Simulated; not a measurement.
# Ag3Ca3As3, r2SCAN: a self-consistent calculation at fixed positions

Program: an electronic-structure code (development build), plane waves with its own PAW datasets. The cell is strained, with displaced atoms. It was generated, and needn't be a real material.

## Input

Lengths are in Å, energies in eV and positions fractional. Keys for the starting density, mixing and convergence are left out.

```yaml
crystal:
  lattice:
    - [7.110859, -0.002817, 0.004153]
    - [-3.557869, 6.157443, -0.001559]
    - [0.002461, 0.000354, 4.217062]
  atoms:
    - { symbol: Ag, position: [0.246773, 0.993945, 0.037145] }
    - { symbol: Ag, position: [0.741081, 0.756106, 0.057277] }
    - { symbol: Ag, position: [0.996948, 0.258087, 0.01276] }
    - { symbol: Ca, position: [0.574426, 0.993569, 0.572176] }
    - { symbol: Ca, position: [0.4384, 0.436364, 0.564627] }
    - { symbol: Ca, position: [0.992257, 0.559595, 0.513558] }
    - { symbol: As, position: [0.323809, 0.710512, 0.033294] }
    - { symbol: As, position: [0.689271, 0.356356, 0.966527] }
    - { symbol: As, position: [0.008006, 0.033118, 0.533502] }
kpoints:
  mp_grid: { grid: [3, 3, 4], shift: [0.0, 0.0, 0.5] }
magnetization:
  spin_polarized: false
scf:
  occupations: { method: fermi_dirac }
  lower_state_search: "off"
hamiltonian:
  pseudopotentials: { kind: paw }
  xc: r2scan
basis:
  ecutwfc: 500
```

## Result

- Free energy: -42877.3743 eV per cell, -4764.1527 eV per atom (its zero depends on the PAW datasets)
- Energy extrapolated to zero smearing: -42877.3739 eV per cell
- Valence electrons: 132
- k-points at the start of the run: 18
- Spin: not polarised

Electrons near each atom are the smooth valence density's integral over a sphere (radii in Å: Ag 1.40, Ca 1.40, As 1.40). The spheres may overlap, only waves up to 11 Å⁻¹ are summed, and the values aren't ionic charges.

| Atom | Electrons |
|---|---|
| Ag 1 | 18.21 |
| Ag 2 | 18.10 |
| Ag 3 | 18.19 |
| Ca 4 | 8.56 |
| Ca 5 | 8.49 |
| Ca 6 | 8.55 |
| As 7 | 14.38 |
| As 8 | 14.32 |
| As 9 | 14.16 |

Long-wave Fourier components of the smooth valence density, as the integral over the cell of the density times exp(-iG·r), in electrons:

| h k l | d, Å | Re | Im |
|---|---|---|---|
| 1 -1 0 | 6.160 | 5.24 | 1.33 |
| 0 1 0 | 6.156 | 11.2 | 0.52 |
| 1 0 0 | 6.155 | 12.0 | 1.11 |
| 0 0 1 | 4.217 | 36.3 | -1.03 |
| 1 -2 0 | 3.556 | 11.1 | -7.13 |
| 2 -1 0 | 3.555 | 7.18 | 21.4 |
| 1 1 0 | 3.553 | 11.5 | -27.6 |
| 1 -1 1 | 3.481 | -7.23 | -4.90 |
| 1 0 1 | 3.481 | -4.97 | -2.68 |
| 0 1 1 | 3.479 | 7.90 | 1.67 |
| 0 1 -1 | 3.479 | -10.3 | 5.63 |
| 1 -1 -1 | 3.478 | -8.13 | -0.31 |
| 1 0 -1 | 3.477 | 0.54 | 2.66 |
| 2 -2 0 | 3.080 | 5.55 | 2.21 |

This state isn't known to be the ground state.
